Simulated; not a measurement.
# NiS2, PBE0: a self-consistent calculation at fixed positions

Program: an electronic-structure code (development build), plane waves with its own PAW datasets. The cell is a known structure type with other elements put in, at an estimated volume. It was generated, and needn't be a real material.

## Input

Lengths are in Å, energies in eV and positions fractional. Keys for the starting density, mixing and convergence are left out.

```yaml
crystal:
  lattice:
    - [1.761876, 3.051657, 0.0]
    - [-1.761876, 3.051657, 0.0]
    - [0.0, 0.0, 5.678775]
  atoms:
    - { symbol: Ni, position: [0.0, 0.0, 0.0], spin: 2.0 }
    - { symbol: S, position: [0.33333, 0.33334, 0.2492], spin: 0.0 }
    - { symbol: S, position: [0.66667, 0.66666, 0.7508], spin: 0.0 }
kpoints:
  mp_grid: { grid: [6, 6, 3], shift: [0, 0, 0] }
magnetization:
  spin_polarized: true
scf:
  occupations: { method: fermi_dirac, width: 0.026 }
hamiltonian:
  pseudopotentials: { kind: paw }
  xc: pbe0
basis:
  ecutwfc: 420
```

## Result

- Free energy: -7642.9107 eV per cell, -2547.6369 eV per atom (its zero depends on the PAW datasets)
- Energy extrapolated to zero smearing: -7642.9099 eV per cell
- Valence electrons: 30
- k-points at the start of the run: 17
- Spin: collinear
- Total spin moment of the cell: about 0.0 μB

Electrons near each atom are the smooth valence density's integral over a sphere (radii in Å: Ni 1.38, S 1.32). The spheres may overlap, only waves up to 11 Å⁻¹ are summed, and the values aren't ionic charges. The spin moments are the program's own, from other spheres that don't overlap.

| Atom | Electrons | Spin moment, μB |
|---|---|---|
| Ni 1 | 17.32 | 1.23 |
| S 2 | 5.06 | -0.46 |
| S 3 | 5.06 | -0.46 |

Long-wave Fourier components of the smooth valence density, as the integral over the cell of the density times exp(-iG·r), in electrons:

| h k l | d, Å | Re | Im |
|---|---|---|---|
| 0 0 1 | 5.679 | 16.4 | 0.00 |
| 0 1 0 | 3.052 | 11.0 | 0.00 |
| 1 0 0 | 3.052 | 11.0 | 0.00 |
| 1 1 0 | 3.052 | 11.0 | 0.00 |
| 0 0 2 | 2.839 | 8.51 | 0.00 |
| 0 1 1 | 2.688 | 9.16 | 0.00 |
| 0 1 -1 | 2.688 | 16.2 | 0.00 |
| 1 0 1 | 2.688 | 9.16 | 0.00 |
| 1 0 -1 | 2.688 | 16.2 | 0.00 |
| 1 1 1 | 2.688 | 16.2 | 0.00 |
| 1 1 -1 | 2.688 | 9.16 | 0.00 |
| 0 1 2 | 2.079 | 11.6 | 0.00 |
| 0 1 -2 | 2.079 | 11.7 | 0.00 |
| 1 0 2 | 2.079 | 11.6 | 0.00 |

This state isn't known to be the ground state.
